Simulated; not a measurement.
# I4Sn4Se8Mn4Pd, a composed functional +U: a self-consistent calculation at fixed positions

Program: an electronic-structure code (development build), plane waves with its own PAW datasets. The cell is a crystal's, with a point defect. It was generated, and needn't be a real material.

## Input

Lengths are in Å, energies in eV and positions fractional. Keys for the starting density, mixing and convergence are left out.

```yaml
crystal:
  lattice:
    - [0.033676, 8.090096, -0.133878]
    - [6.651749, -1.99474, 0.082844]
    - [0.165929, 4.213541, -10.26601]
  atoms:
    - { symbol: I, position: [0.221347, 0.761805, 0.893838] }
    - { symbol: I, position: [0.724104, 0.731456, 0.934684] }
    - { symbol: I, position: [0.271939, 0.307428, 0.082816] }
    - { symbol: I, position: [0.770675, 0.263586, 0.064876] }
    - { symbol: Sn, position: [0.494249, 0.599754, 0.324501] }
    - { symbol: Sn, position: [0.97327, 0.562355, 0.316076] }
    - { symbol: Sn, position: [0.027082, 0.393172, 0.701927] }
    - { symbol: Sn, position: [0.475642, 0.382386, 0.695126] }
    - { symbol: Se, position: [0.164439, 0.150826, 0.748257] }
    - { symbol: Se, position: [0.706825, 0.137893, 0.732983] }
    - { symbol: Se, position: [0.337326, 0.859221, 0.252043] }
    - { symbol: Se, position: [0.793957, 0.839735, 0.262563] }
    - { symbol: Se, position: [0.431438, 0.717302, 0.524275] }
    - { symbol: Se, position: [0.901868, 0.69958, 0.541537] }
    - { symbol: Se, position: [0.125589, 0.3164, 0.429073] }
    - { symbol: Se, position: [0.617902, 0.273122, 0.450609] }
    - { symbol: Mn, position: [0.217206, 0.998761, 0.52929] }
    - { symbol: Mn, position: [0.753913, 0.999607, 0.517911] }
    - { symbol: Mn, position: [0.978738, 0.013378, 0.985881] }
    - { symbol: Mn, position: [0.520272, 0.011005, 0.985245] }
    - { symbol: Pd, position: [0.401357, 0.223929, 0.255308] }
kpoints:
  mp_grid: { grid: [3, 3, 2], shift: [0.0, 0.5, 0.5] }
magnetization:
  spin_polarized: false
scf:
  occupations: { method: methfessel_paxton, width: 0.0223 }
  lower_state_search: "off"
hamiltonian:
  pseudopotentials: { kind: paw }
  xc: { exchange: { slater: 0.84, rpbe: 0.16 }, correlation: lyp }
  hubbard:
    projectors: all-electron-ortho-atomic
    sites: [{ species: Mn, l: d, u_eff: 1.5 }]
basis:
  ecutwfc: 420
```

## Result

- Free energy: -117770.4346 eV per cell, -5608.1159 eV per atom (its zero depends on the PAW datasets)
- Energy extrapolated to zero smearing: -117770.4347 eV per cell
- Valence electrons: 330
- k-points at the start of the run: 9
- Spin: not polarised

Electrons near each atom are the smooth valence density's integral over a sphere (radii in Å: I 1.40, Sn 1.40, Se 1.40, Mn 1.40, Pd 1.40). The spheres may overlap, only waves up to 11 Å⁻¹ are summed, and the values aren't ionic charges.

| Atom | Electrons |
|---|---|
| I 1 | 15.03 |
| I 2 | 15.06 |
| I 3 | 15.03 |
| I 4 | 15.08 |
| Sn 5 | 12.63 |
| Sn 6 | 12.16 |
| Sn 7 | 12.23 |
| Sn 8 | 12.20 |
| Se 9 | 15.25 |
| Se 10 | 15.01 |
| Se 11 | 14.97 |
| Se 12 | 15.00 |
| Se 13 | 15.22 |
| Se 14 | 14.97 |
| Se 15 | 14.94 |
| Se 16 | 14.93 |
| Mn 17 | 13.98 |
| Mn 18 | 14.08 |
| Mn 19 | 14.22 |
| Mn 20 | 14.06 |
| Pd 21 | 17.38 |

Eigenvalues of the Hubbard occupation matrices (for one spin):

- Mn 17 3d: 0.23 0.27 0.72 0.80 0.91
- Mn 18 3d: 0.27 0.35 0.58 0.85 0.87
- Mn 19 3d: 0.25 0.29 0.73 0.83 0.88
- Mn 20 3d: 0.26 0.30 0.63 0.89 0.90

Long-wave Fourier components of the smooth valence density, as its integral over the cell times exp(-iG·r), in electrons:

| h k l | d, Å | Re | Im |
|---|---|---|---|
| 0 0 1 | 10.196 | -25.6 | -12.3 |
| 1 0 1 | 7.331 | -3.54 | 24.5 |
| 1 0 0 | 7.169 | -12.3 | -2.95 |
| 0 1 0 | 6.660 | 30.1 | -19.9 |
| 1 -1 1 | 5.747 | -11.4 | -4.05 |
| 1 -1 0 | 5.687 | 10.0 | 2.37 |
| 0 1 1 | 5.594 | 31.9 | 6.92 |
| 0 1 -1 | 5.558 | 8.74 | -14.1 |
| 1 0 2 | 5.199 | 10.6 | 23.7 |
| 0 0 2 | 5.098 | 22.6 | 10.5 |
| 1 0 -1 | 5.028 | 5.44 | -18.4 |
| 1 -1 2 | 4.524 | -4.83 | 6.49 |
| 1 -1 -1 | 4.436 | 8.66 | 6.50 |
| 1 1 1 | 4.384 | 8.77 | 21.4 |

This state isn't known to be the ground state.
